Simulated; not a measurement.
# Cl12B4, a composed functional: a self-consistent calculation at fixed positions

Program: an electronic-structure code (development build), plane waves with its own PAW datasets. The cell is a known structure type with other elements put in, then strained and with its atoms displaced. It was generated, and needn't be a real material.

## Input

Lengths are in Å, energies in eV and positions fractional. Keys for the starting density, mixing and convergence are left out.

```yaml
crystal:
  lattice:
    - [7.73567, 0.231, -0.116556]
    - [0.146737, 5.136675, -0.045131]
    - [-3.072121, -0.171522, 9.758322]
  atoms:
    - { symbol: Cl, position: [0.316254, 0.240448, 0.195147] }
    - { symbol: Cl, position: [0.671626, 0.727462, 0.296473] }
    - { symbol: Cl, position: [0.663757, 0.775092, 0.773272] }
    - { symbol: Cl, position: [0.315635, 0.236797, 0.720423] }
    - { symbol: Cl, position: [0.320597, 0.720465, 0.963193] }
    - { symbol: Cl, position: [0.665569, 0.24762, 0.53995] }
    - { symbol: Cl, position: [0.662493, 0.236763, 0.034311] }
    - { symbol: Cl, position: [0.315895, 0.773396, 0.442516] }
    - { symbol: B, position: [0.193023, 0.018778, 0.047701] }
    - { symbol: B, position: [0.786168, 0.509869, 0.441734] }
    - { symbol: B, position: [0.757052, 0.993647, 0.918705] }
    - { symbol: B, position: [0.193548, 0.505038, 0.553836] }
    - { symbol: Cl, position: [0.015683, 0.236918, 0.909441] }
    - { symbol: Cl, position: [0.987045, 0.734669, 0.615283] }
    - { symbol: Cl, position: [0.03282, 0.766907, 0.114309] }
    - { symbol: Cl, position: [0.984498, 0.272966, 0.357311] }
kpoints:
  mp_grid: { grid: [3, 4, 2], shift: [0.5, 0.0, 0.5] }
magnetization:
  spin_polarized: false
scf:
  occupations: { method: fermi_dirac }
  lower_state_search: "off"
hamiltonian:
  pseudopotentials: { kind: paw }
  xc: { exchange: r2scan, correlation: pbe }
basis:
  ecutwfc: 500
```

## Result

- Free energy: -13637.0381 eV per cell, -852.3149 eV per atom (its zero depends on the PAW datasets)
- Energy extrapolated to zero smearing: -13637.0381 eV per cell
- Valence electrons: 96
- k-points at the start of the run: 12
- Spin: not polarised

Electrons near each atom are the smooth valence density's integral over a sphere (radii in Å: Cl 1.28, B 1.15). The spheres may overlap, only waves up to 11 Å⁻¹ are summed, and the values aren't ionic charges.

| Atom | Electrons |
|---|---|
| Cl 1 | 6.27 |
| Cl 2 | 6.26 |
| Cl 3 | 6.25 |
| Cl 4 | 6.10 |
| Cl 5 | 6.20 |
| Cl 6 | 6.14 |
| Cl 7 | 6.17 |
| Cl 8 | 6.07 |
| B 9 | 2.63 |
| B 10 | 2.37 |
| B 11 | 2.41 |
| B 12 | 1.99 |
| Cl 13 | 6.21 |
| Cl 14 | 6.12 |
| Cl 15 | 6.17 |
| Cl 16 | 6.08 |

Long-wave Fourier components of the smooth valence density, as its integral over the cell times exp(-iG·r), in electrons:

| h k l | d, Å | Re | Im |
|---|---|---|---|
| 0 0 1 | 9.710 | 1.74 | -1.34 |
| 1 0 0 | 7.337 | 4.25 | -2.01 |
| 1 0 -1 | 7.005 | 1.84 | -2.47 |
| 1 0 1 | 5.130 | -0.58 | -5.48 |
| 0 1 0 | 5.130 | 0.97 | -0.18 |
| 0 0 2 | 4.855 | 7.76 | 0.38 |
| 1 0 -2 | 4.801 | 8.56 | 0.27 |
| 0 1 -1 | 4.566 | 7.64 | -4.20 |
| 0 1 1 | 4.506 | 6.94 | -1.03 |
| 1 1 0 | 4.307 | -0.80 | -0.17 |
| 1 1 -1 | 4.262 | 8.71 | 3.86 |
| 1 -1 0 | 4.108 | -1.24 | -0.39 |
| 1 -1 -1 | 4.025 | 5.53 | 1.24 |
| 2 0 -1 | 3.855 | 0.44 | -1.86 |

This state isn't known to be the ground state.
